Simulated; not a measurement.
# Ir2O4, revPBE: a self-consistent calculation at fixed positions

Program: an electronic-structure code (development build), plane waves with its own PAW datasets. The cell is a known structure type with other elements put in, at an estimated volume. It was generated, and needn't be a real material.

## Input

Lengths are in Å, energies in eV and positions fractional. Keys for the starting density, mixing and convergence are left out.

```yaml
crystal:
  lattice:
    - [4.497797, 0.0, 0.0]
    - [0.0, 4.497797, 0.0]
    - [0.0, 0.0, 2.937992]
  atoms:
    - { symbol: Ir, position: [0.0, 0.0, 0.0] }
    - { symbol: Ir, position: [0.5, 0.5, 0.5] }
    - { symbol: O, position: [0.30515, 0.30515, 0.0] }
    - { symbol: O, position: [0.19485, 0.80515, 0.5] }
    - { symbol: O, position: [0.69485, 0.69485, 0.0] }
    - { symbol: O, position: [0.80515, 0.19485, 0.5] }
kpoints:
  mp_grid: { grid: [4, 4, 6], shift: [0.5, 0.5, 0.0] }
magnetization:
  spin_polarized: false
scf:
  occupations: { method: fermi_dirac }
  lower_state_search: "off"
hamiltonian:
  pseudopotentials: { kind: paw }
  xc: revpbe
basis:
  ecutwfc: 420
```

## Result

- Free energy: -26158.2599 eV per cell, -4359.7100 eV per atom (its zero depends on the PAW datasets)
- Energy extrapolated to zero smearing: -26158.2104 eV per cell
- Valence electrons: 58
- k-points at the start of the run: 12
- Spin: not polarised

Electrons near each atom are the smooth valence density's integral over a sphere (radii in Å: Ir 1.40, O 0.95). The spheres may overlap, only waves up to 11 Å⁻¹ are summed, and the values aren't ionic charges.

| Atom | Electrons |
|---|---|
| Ir 1 | 17.11 |
| Ir 2 | 17.11 |
| O 3 | 5.89 |
| O 4 | 5.89 |
| O 5 | 5.89 |
| O 6 | 5.89 |

Long-wave Fourier components of the smooth valence density, as its integral over the cell times exp(-iG·r), in electrons:

| h k l | d, Å | Re | Im |
|---|---|---|---|
| 1 1 0 | 3.180 | 22.7 | 0.00 |
| 1 -1 0 | 3.180 | 22.7 | 0.00 |
| 0 1 1 | 2.460 | 10.6 | 0.00 |
| 0 1 -1 | 2.460 | 10.6 | 0.00 |
| 1 0 1 | 2.460 | 10.6 | 0.00 |
| 1 0 -1 | 2.460 | 10.6 | 0.00 |
| 0 2 0 | 2.249 | 3.33 | 0.00 |
| 2 0 0 | 2.249 | 3.33 | 0.00 |
| 1 1 1 | 2.158 | -11.7 | 0.00 |
| 1 1 -1 | 2.158 | -11.7 | 0.00 |
| 1 -1 1 | 2.158 | 11.7 | 0.00 |
| 1 -1 -1 | 2.158 | 11.7 | 0.00 |
| 1 2 0 | 2.011 | 7.37 | 0.00 |
| 1 -2 0 | 2.011 | -7.37 | 0.00 |

This state isn't known to be the ground state.
